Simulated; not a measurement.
# Os2F4, r2SCAN with spin-orbit coupling: a self-consistent calculation at fixed positions

Program: an electronic-structure code (development build), plane waves with its own PAW datasets. The cell is a known structure type with other elements put in, at an estimated volume. It was generated, and needn't be a real material.

## Input

Lengths are in Å, energies in eV and positions fractional. Keys for the starting density, mixing and convergence are left out.

```yaml
crystal:
  lattice:
    - [4.72745, 0.0, 0.0]
    - [0.0, 4.72745, 0.0]
    - [0.0, 0.0, 3.135299]
  atoms:
    - { symbol: Os, position: [0.0, 0.0, 0.0], spin: 2, spin_axis: [0.0, 0.0, 1.0] }
    - { symbol: Os, position: [0.5, 0.5, 0.5], spin: 2, spin_axis: [0.0, 0.0, 1.0] }
    - { symbol: F, position: [0.3012, 0.3012, 0.0] }
    - { symbol: F, position: [0.1988, 0.8012, 0.5] }
    - { symbol: F, position: [0.6988, 0.6988, 0.0] }
    - { symbol: F, position: [0.8012, 0.1988, 0.5] }
kpoints:
  mp_grid: { grid: [4, 4, 6], shift: [0.0, 0.0, 0.5] }
magnetization:
  noncollinear: true
  spin_orbit: true
scf:
  occupations: { method: gaussian, width: 0.2711 }
hamiltonian:
  pseudopotentials: { kind: paw_fr }
  xc: r2scan
total_charge: 1
basis:
  ecutwfc: 500
```

## Result

- Free energy: -25989.3458 eV per cell, -4331.5576 eV per atom (its zero depends on the PAW datasets)
- Energy extrapolated to zero smearing: -25989.2746 eV per cell
- Valence electrons: 59
- k-points at the start of the run: 18
- Spin: spinor wavefunctions
- Total spin moment of the cell: about (0.0, 0.0, 0.3) μB

Electrons near each atom are the smooth valence density's integral over a sphere (radii in Å: Os 1.40, F 0.96). The spheres may overlap, only waves up to 11 Å⁻¹ are summed, and the values aren't ionic charges. The spin moments are the program's own, under a smooth weight round each atom that overlaps its neighbours', so an atom can show some of a neighbour's spin and they needn't add up to the total.

| Atom | Electrons | Spin moment (x, y, z), μB |
|---|---|---|
| Os 1 | 14.86 | 0.00, 0.00, 0.11 |
| Os 2 | 14.86 | 0.00, 0.00, 0.11 |
| F 3 | 6.80 | 0.00, 0.00, 0.03 |
| F 4 | 6.80 | 0.00, 0.00, 0.03 |
| F 5 | 6.80 | 0.00, 0.00, 0.03 |
| F 6 | 6.80 | 0.00, 0.00, 0.03 |

Long-wave Fourier components of the smooth valence density, as its integral over the cell times exp(-iG·r), in electrons:

| h k l | d, Å | Re | Im |
|---|---|---|---|
| 1 1 0 | 3.343 | 22.1 | 0.00 |
| 1 -1 0 | 3.343 | 22.1 | 0.00 |
| 0 1 1 | 2.613 | 9.32 | 0.00 |
| 0 1 -1 | 2.613 | 9.32 | 0.00 |
| 1 0 1 | 2.613 | 9.32 | 0.00 |
| 1 0 -1 | 2.613 | 9.32 | 0.00 |
| 0 2 0 | 2.364 | -1.02 | 0.00 |
| 2 0 0 | 2.364 | -1.02 | 0.00 |
| 1 1 1 | 2.287 | -16.1 | 0.00 |
| 1 1 -1 | 2.287 | -16.1 | 0.00 |
| 1 -1 1 | 2.287 | 16.1 | 0.00 |
| 1 -1 -1 | 2.287 | 16.1 | 0.00 |
| 1 2 0 | 2.114 | 9.51 | 0.00 |
| 1 -2 0 | 2.114 | -9.51 | 0.00 |

This state isn't known to be the ground state.
